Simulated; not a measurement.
# HfC3O3, a composed functional: a self-consistent calculation at fixed positions

Program: an electronic-structure code (development build), plane waves with its own PAW datasets. The system is an isolated atom, molecule or cluster in a periodic box.

## Input

Lengths are in Å, energies in eV and positions fractional. Keys for the starting density, mixing and convergence are left out.

```yaml
crystal:
  lattice:
    - [12.482835, 0.0, 0.0]
    - [0.0, 15.024061, 0.0]
    - [0.0, 0.0, 15.727781]
  atoms:
    - { symbol: Hf, position: [0.488798676, 0.526307581, 0.472241693] }
    - { symbol: C, position: [0.567687585, 0.394895311, 0.43351612] }
    - { symbol: O, position: [0.608629626, 0.325172526, 0.416428564] }
    - { symbol: C, position: [0.411766223, 0.628555958, 0.36404674] }
    - { symbol: O, position: [0.391370374, 0.674827474, 0.310623076] }
    - { symbol: C, position: [0.451063839, 0.571418046, 0.614330157] }
    - { symbol: O, position: [0.440974763, 0.577350701, 0.689376924] }
kpoints:
  mp_grid: { grid: [1, 1, 1], shift: [0, 0, 0] }
magnetization:
  spin_polarized: false
scf:
  occupations: { method: gaussian, width: 0.1322 }
hamiltonian:
  pseudopotentials: { kind: paw }
  xc:
    exchange: pbe
    correlation: pbe
    exx: { coeff: 0.482, omega: 0.198 }
basis:
  ecutwfc: 420
```

## Result

- Free energy: -18165.3962 eV per cell, -2595.0566 eV per atom (its zero depends on the PAW datasets)
- Valence electrons: 56
- k-points at the start of the run: 1
- Spin: not polarised

Electrons near each atom are the smooth valence density's integral over a sphere (radii in Å: Hf 1.40, C 1.06, O 0.95). The spheres may overlap, only waves up to 11 Å⁻¹ are summed, and the values aren't ionic charges.

| Atom | Electrons |
|---|---|
| Hf 1 | 23.82 |
| C 2 | 4.52 |
| O 3 | 5.93 |
| C 4 | 4.87 |
| O 5 | 6.06 |
| C 6 | 4.52 |
| O 7 | 5.94 |

Long-wave Fourier components of the smooth valence density, as its integral over the cell times exp(-iG·r), in electrons:

| h k l | d, Å | Re | Im |
|---|---|---|---|
| 0 0 1 | 15.728 | -43.6 | -9.29 |
| 0 1 0 | 15.024 | -44.9 | 8.97 |
| 1 0 0 | 12.483 | -50.2 | -5.51 |
| 0 1 1 | 10.864 | 36.7 | 0.85 |
| 0 1 -1 | 10.864 | 36.0 | -7.39 |
| 1 0 1 | 9.777 | 39.8 | 8.48 |
| 1 0 -1 | 9.777 | 39.7 | -5.68 |
| 1 1 0 | 9.601 | 52.1 | -3.54 |
| 1 -1 0 | 9.601 | 30.4 | 13.0 |
| 1 1 1 | 8.195 | -41.5 | -6.59 |
| 1 1 -1 | 8.195 | -40.0 | 9.58 |
| 1 -1 1 | 8.195 | -28.1 | -3.89 |
| 1 -1 -1 | 8.195 | -25.9 | -7.29 |
| 0 0 2 | 7.864 | 19.5 | 15.9 |

This state isn't known to be the ground state.
